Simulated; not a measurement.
# In2Te4Ag2, a composed functional: a self-consistent calculation at fixed positions

Program: an electronic-structure code (development build), plane waves with its own PAW datasets. The cell is a known structure type with other elements put in, at an estimated volume, with no exact symmetry. It was generated, and needn't be a real material.

## Input

Lengths are in Å, energies in eV and positions fractional. Keys for the starting density, mixing and convergence are left out.

```yaml
crystal:
  lattice:
    - [-1.301e-05, 6.36538203, -0.00029328]
    - [6.36580643, -1.301e-05, 0.00013713]
    - [3.18276208, 3.18297128, -6.21751342]
  atoms:
    - { symbol: In, position: [0.539452, 0.542181, 0.948396] }
    - { symbol: In, position: [0.307772, 0.772555, 0.439905] }
    - { symbol: Te, position: [0.382147, 0.418514, 0.723646] }
    - { symbol: Te, position: [0.600212, 0.092237, 0.272266] }
    - { symbol: Te, position: [0.882798, 0.899256, 0.721441] }
    - { symbol: Te, position: [0.127283, 0.587805, 0.225373] }
    - { symbol: Ag, position: [0.006202, 0.0067, 0.984627] }
    - { symbol: Ag, position: [0.751419, 0.228259, 0.503754] }
kpoints:
  mp_grid: { grid: [3, 3, 3], shift: [0.0, 0.0, 0.5] }
magnetization:
  spin_polarized: false
scf:
  occupations: { method: fermi_dirac, width: 0.0347 }
  lower_state_search: "off"
hamiltonian:
  pseudopotentials: { kind: paw }
  xc: { exchange: rpw86, correlation: pbe }
basis:
  ecutwfc: 420
```

## Result

- Free energy: -54690.4531 eV per cell, -6836.3066 eV per atom (its zero depends on the PAW datasets)
- Energy extrapolated to zero smearing: -54690.4531 eV per cell
- Valence electrons: 128
- k-points at the start of the run: 14
- Spin: not polarised

Electrons near each atom are the smooth valence density's integral over a sphere (radii in Å: In 1.40, Te 1.40, Ag 1.40). The spheres may overlap, only waves up to 11 Å⁻¹ are summed, and the values aren't ionic charges.

| Atom | Electrons |
|---|---|
| In 1 | 11.59 |
| In 2 | 11.81 |
| Te 3 | 14.25 |
| Te 4 | 14.41 |
| Te 5 | 14.30 |
| Te 6 | 14.17 |
| Ag 7 | 18.02 |
| Ag 8 | 18.22 |

Long-wave Fourier components of the smooth valence density, as its integral over the cell times exp(-iG·r), in electrons:

| h k l | d, Å | Re | Im |
|---|---|---|---|
| 0 0 1 | 6.217 | -4.40 | 1.39 |
| 0 1 0 | 5.667 | 9.08 | -2.74 |
| 1 0 1 | 5.666 | 6.47 | -7.02 |
| 0 1 1 | 5.666 | 1.60 | 7.48 |
| 1 0 0 | 5.666 | 1.16 | 6.87 |
| 1 -1 0 | 4.501 | 0.43 | 12.3 |
| 1 1 1 | 4.501 | -0.97 | 7.36 |
| 1 -1 1 | 3.646 | 40.9 | 45.5 |
| 1 1 2 | 3.646 | 53.7 | -36.0 |
| 1 1 0 | 3.646 | 42.9 | 34.2 |
| 1 -1 -1 | 3.646 | 40.4 | -53.3 |
| 1 0 2 | 3.474 | 7.40 | 1.50 |
| 0 1 -1 | 3.474 | -0.92 | 11.2 |
| 0 1 2 | 3.474 | 6.90 | -3.46 |

This state isn't known to be the ground state.
